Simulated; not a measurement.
# AuMg, PBE: a self-consistent calculation at fixed positions

Program: an electronic-structure code (development build), plane waves with its own PAW datasets. The cell is strained, with displaced atoms. It was generated, and needn't be a real material.

## Input

Lengths are in Å, energies in eV and positions fractional. Keys for the starting density, mixing and convergence are left out.

```yaml
crystal:
  lattice:
    - [3.160689, -0.075737, 0.021006]
    - [-0.075737, 3.221063, 0.000395]
    - [0.021006, 0.000395, 3.39494]
  atoms:
    - { symbol: Au, position: [0.074198, 0.973994, 0.942205] }
    - { symbol: Mg, position: [0.557682, 0.565174, 0.520056] }
kpoints:
  mp_grid: { grid: [6, 6, 5], shift: [0.5, 0.0, 0.0] }
magnetization:
  spin_polarized: false
scf:
  occupations: { method: gaussian, width: 0.0721 }
  lower_state_search: "off"
hamiltonian:
  pseudopotentials: { kind: paw }
  xc: pbe
basis:
  ecutwfc: 420
```

## Result

- Free energy: -15073.9927 eV per cell, -7536.9964 eV per atom (its zero depends on the PAW datasets)
- Energy extrapolated to zero smearing: -15073.9918 eV per cell
- Valence electrons: 29
- k-points at the start of the run: 90
- Spin: not polarised

Electrons near each atom are the smooth valence density's integral over a sphere (radii in Å: Au 1.40, Mg 1.40). The spheres may overlap, only waves up to 11 Å⁻¹ are summed, and the values aren't ionic charges.

| Atom | Electrons |
|---|---|
| Au 1 | 17.94 |
| Mg 2 | 9.24 |

Long-wave Fourier components of the smooth valence density, as its integral over the cell times exp(-iG·r), in electrons:

| h k l | d, Å | Re | Im |
|---|---|---|---|
| 0 0 1 | 3.395 | 4.66 | 5.60 |
| 0 1 0 | 3.218 | 5.54 | 5.00 |
| 1 0 0 | 3.158 | 4.15 | -2.94 |
| 0 1 1 | 2.336 | 13.0 | 1.26 |
| 0 1 -1 | 2.335 | 14.7 | -3.51 |
| 1 0 1 | 2.327 | 14.3 | -3.83 |
| 1 -1 0 | 2.309 | 13.3 | -4.84 |
| 1 0 -1 | 2.297 | 11.9 | -7.84 |
| 1 1 0 | 2.202 | 12.1 | -6.66 |
| 1 -1 1 | 1.917 | 0.69 | -1.27 |
| 1 -1 -1 | 1.902 | -1.99 | -6.33 |
| 1 1 1 | 1.856 | 2.69 | 4.65 |
| 1 1 -1 | 1.840 | 0.39 | -0.44 |
| 0 0 2 | 1.697 | 8.77 | 2.11 |

This state isn't known to be the ground state.
